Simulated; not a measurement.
# NiO2H2, HSE06: a self-consistent calculation at fixed positions

Program: an electronic-structure code (development build), plane waves with its own PAW datasets. The cell matches entry 1548811 of the Crystallography Open Database, at 0.981 times its volume per atom.

## Input

Lengths are in Å, energies in eV and positions fractional. Keys for the starting density, mixing and convergence are left out.

```yaml
crystal:
  lattice:
    - [3.107072, 0.0, 0.0]
    - [-1.553536, 2.690805, 0.0]
    - [0.0, 0.0, 4.57694]
  atoms:
    - { symbol: Ni, position: [0.0, 0.0, 0.0], spin: 2.0 }
    - { symbol: O, position: [0.3333, 0.6667, 0.2153] }
    - { symbol: O, position: [0.6667, 0.3333, 0.7847] }
    - { symbol: H, position: [0.3333, 0.6667, 0.4537] }
    - { symbol: H, position: [0.6667, 0.3333, 0.5463] }
kpoints:
  mp_grid: { grid: [4, 4, 2], shift: [0, 0, 0] }
magnetization:
  spin_polarized: true
scf:
  occupations: { method: gaussian, width: 0.0239 }
hamiltonian:
  pseudopotentials: { kind: paw }
  xc: hse06
basis:
  ecutwfc: 420
```

## Result

The hybrid ran on the mesh above. Its free energy and density were then corrected to a 7×7×4 mesh, by adding the change that a PBE run showed between the two meshes.

- Free energy: -7004.3176 eV per cell, -1400.8635 eV per atom (its zero depends on the PAW datasets)
- Valence electrons: 32
- k-points at the start of the run: 14
- Spin: collinear
- Total spin moment of the cell: about 2.0 μB

Electrons near each atom are the smooth valence density's integral over a sphere (radii in Å: Ni 1.38, O 0.95, H 0.66). The spheres may overlap, only waves up to 11 Å⁻¹ are summed, and the values aren't ionic charges. The spin moments are the program's own, from other spheres that don't overlap.

| Atom | Electrons | Spin moment, μB |
|---|---|---|
| Ni 1 | 17.76 | 1.72 |
| O 2 | 5.82 | 0.07 |
| O 3 | 5.82 | 0.07 |
| H 4 | 0.80 | 0.00 |
| H 5 | 0.80 | 0.00 |

Long-wave Fourier components of the smooth valence density, as its integral over the cell times exp(-iG·r), in electrons:

| h k l | d, Å | Re | Im |
|---|---|---|---|
| 0 0 1 | 4.577 | 16.6 | 0.00 |
| 0 1 0 | 2.691 | 8.17 | 0.00 |
| 1 0 0 | 2.691 | 8.17 | 0.00 |
| 1 -1 0 | 2.691 | 8.17 | 0.00 |
| 0 1 1 | 2.320 | 17.6 | 0.00 |
| 0 1 -1 | 2.320 | 4.94 | 0.00 |
| 1 0 1 | 2.320 | 4.94 | 0.00 |
| 1 0 -1 | 2.320 | 17.6 | 0.00 |
| 1 -1 1 | 2.320 | 17.6 | 0.00 |
| 1 -1 -1 | 2.320 | 4.94 | 0.00 |
| 0 0 2 | 2.288 | 5.56 | 0.00 |
| 0 1 2 | 1.743 | 12.8 | 0.00 |
| 0 1 -2 | 1.743 | 9.84 | 0.00 |
| 1 0 2 | 1.743 | 9.84 | 0.00 |

This state isn't known to be the ground state.
